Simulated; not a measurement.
# Al2O4Cu2, r2SCAN +U: a self-consistent calculation at fixed positions

Program: an electronic-structure code (development build), plane waves with its own PAW datasets. The cell is strained, with displaced atoms. It was generated, and needn't be a real material.

## Input

Lengths are in Å, energies in eV and positions fractional. Keys for the starting density, mixing and convergence are left out.

```yaml
crystal:
  lattice:
    - [0.717522, -2.800637, 0.031532]
    - [0.679983, 0.221718, -4.962341]
    - [5.229098, 1.249571, 2.486524]
  atoms:
    - { symbol: Al, position: [0.536205, 0.989909, 0.484512] }
    - { symbol: Al, position: [0.001225, 0.510335, 0.50162] }
    - { symbol: O, position: [0.015258, 0.121524, 0.36395] }
    - { symbol: O, position: [0.520767, 0.640481, 0.36014] }
    - { symbol: O, position: [0.522662, 0.373728, 0.63262] }
    - { symbol: O, position: [0.001797, 0.857247, 0.605606] }
    - { symbol: Cu, position: [0.99083, 0.990161, 0.987992] }
    - { symbol: Cu, position: [0.479551, 0.510273, 0.996195] }
kpoints:
  mp_grid: { grid: [6, 4, 3], shift: [0.0, 0.5, 0.0] }
magnetization:
  spin_polarized: true
scf:
  occupations: { method: fermi_dirac }
hamiltonian:
  pseudopotentials: { kind: paw }
  xc: r2scan
  hubbard:
    projectors: all-electron-ortho-atomic
    sites: [{ species: Cu, l: d, u_eff: 2.43 }]
basis:
  ecutwfc: 500
```

## Result

- Free energy: -16620.8702 eV per cell, -2077.6088 eV per atom (its zero depends on the PAW datasets)
- Energy extrapolated to zero smearing: -16620.8701 eV per cell
- Valence electrons: 68
- k-points at the start of the run: 36
- Spin: collinear, with every site's spin moment under 0.01 μB

Electrons near each atom are the smooth valence density's integral over a sphere (radii in Å: Al 1.40, O 0.95, Cu 1.40). The spheres may overlap, only waves up to 11 Å⁻¹ are summed, and the values aren't ionic charges.

| Atom | Electrons |
|---|---|
| Al 1 | 5.31 |
| Al 2 | 4.90 |
| O 3 | 5.92 |
| O 4 | 5.97 |
| O 5 | 5.91 |
| O 6 | 6.02 |
| Cu 7 | 18.23 |
| Cu 8 | 18.35 |

Long-wave Fourier components of the smooth valence density, as the integral over the cell of the density times exp(-iG·r), in electrons:

| h k l | d, Å | Re | Im |
|---|---|---|---|
| 0 0 1 | 5.675 | 15.7 | 0.61 |
| 0 1 0 | 4.803 | 0.06 | 3.16 |
| 0 1 -1 | 4.327 | -1.05 | 1.29 |
| 0 1 1 | 3.238 | 0.00 | 0.76 |
| 1 0 0 | 2.890 | 0.20 | -0.15 |
| 0 0 2 | 2.837 | 28.3 | 2.92 |
| 0 1 -2 | 2.822 | 1.18 | 0.44 |
| 1 0 1 | 2.591 | -0.84 | -1.14 |
| 1 0 -1 | 2.561 | -0.23 | -1.79 |
| 1 -1 0 | 2.493 | 36.8 | 1.36 |
| 0 2 -1 | 2.481 | 38.4 | -1.87 |
| 1 1 0 | 2.460 | 36.2 | 1.56 |
| 1 -1 1 | 2.431 | 26.9 | 3.65 |
| 0 2 0 | 2.401 | 24.4 | -0.08 |

This state isn't known to be the ground state.
